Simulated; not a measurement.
# Mg2Cu4O6, a composed functional: a self-consistent calculation at fixed positions

Program: an electronic-structure code (development build), plane waves with its own PAW datasets. The cell is strained, with displaced atoms. It was generated, and needn't be a real material.

## Input

Lengths are in Å, energies in eV and positions fractional. Keys for the starting density, mixing and convergence are left out.

```yaml
crystal:
  lattice:
    - [3.998394, -0.002023, -0.106728]
    - [-0.004728, 9.19973, 0.095319]
    - [-0.085115, 0.032521, 3.145501]
  atoms:
    - { symbol: Mg, position: [0.249222, 0.244265, 0.394538] }
    - { symbol: Mg, position: [0.756924, 0.743134, 0.620741] }
    - { symbol: Cu, position: [0.741329, 0.09133, 0.807506] }
    - { symbol: Cu, position: [0.75431, 0.402654, 0.847431] }
    - { symbol: Cu, position: [0.266269, 0.911513, 0.193818] }
    - { symbol: Cu, position: [0.253059, 0.579304, 0.150045] }
    - { symbol: O, position: [0.71837, 0.24368, 0.423518] }
    - { symbol: O, position: [0.262833, 0.753995, 0.522666] }
    - { symbol: O, position: [0.255643, 0.089334, 0.869811] }
    - { symbol: O, position: [0.227129, 0.409186, 0.861744] }
    - { symbol: O, position: [0.744685, 0.899518, 0.100657] }
    - { symbol: O, position: [0.776514, 0.604324, 0.139715] }
kpoints:
  mp_grid: { grid: [5, 2, 6], shift: [0.5, 0.5, 0.0] }
magnetization:
  spin_polarized: false
scf:
  occupations: { method: fermi_dirac }
  lower_state_search: "off"
hamiltonian:
  pseudopotentials: { kind: paw }
  xc: { exchange: r2scan, correlation: pbe }
basis:
  ecutwfc: 500
```

## Result

- Free energy: -33787.9597 eV per cell, -2815.6633 eV per atom (its zero depends on the PAW datasets)
- Energy extrapolated to zero smearing: -33787.8814 eV per cell
- Valence electrons: 132
- k-points at the start of the run: 30
- Spin: not polarised

Electrons near each atom are the smooth valence density's integral over a sphere (radii in Å: Mg 1.40, Cu 1.40, O 0.95). The spheres may overlap, only waves up to 11 Å⁻¹ are summed, and the values aren't ionic charges.

| Atom | Electrons |
|---|---|
| Mg 1 | 9.83 |
| Mg 2 | 9.88 |
| Cu 3 | 19.23 |
| Cu 4 | 18.93 |
| Cu 5 | 19.42 |
| Cu 6 | 19.18 |
| O 7 | 5.82 |
| O 8 | 5.82 |
| O 9 | 5.78 |
| O 10 | 5.80 |
| O 11 | 5.74 |
| O 12 | 5.76 |

Long-wave Fourier components of the smooth valence density, as its integral over the cell times exp(-iG·r), in electrons:

| h k l | d, Å | Re | Im |
|---|---|---|---|
| 0 1 0 | 9.198 | 0.27 | -1.27 |
| 0 2 0 | 4.599 | 9.17 | -0.08 |
| 1 0 0 | 3.994 | -2.22 | 0.06 |
| 1 -1 0 | 3.664 | -20.1 | 0.09 |
| 1 1 0 | 3.663 | 12.6 | 0.59 |
| 0 0 1 | 3.142 | 20.6 | -0.20 |
| 0 3 0 | 3.066 | -1.21 | -0.02 |
| 1 -2 0 | 3.016 | -0.70 | -4.49 |
| 1 2 0 | 3.015 | 1.30 | -4.71 |
| 0 1 1 | 2.992 | 17.0 | 0.28 |
| 0 1 -1 | 2.954 | -27.2 | -0.67 |
| 0 2 1 | 2.619 | 35.0 | 1.13 |
| 0 2 -1 | 2.570 | 29.9 | 2.56 |
| 1 0 -1 | 2.536 | 42.2 | -0.21 |

This state isn't known to be the ground state.
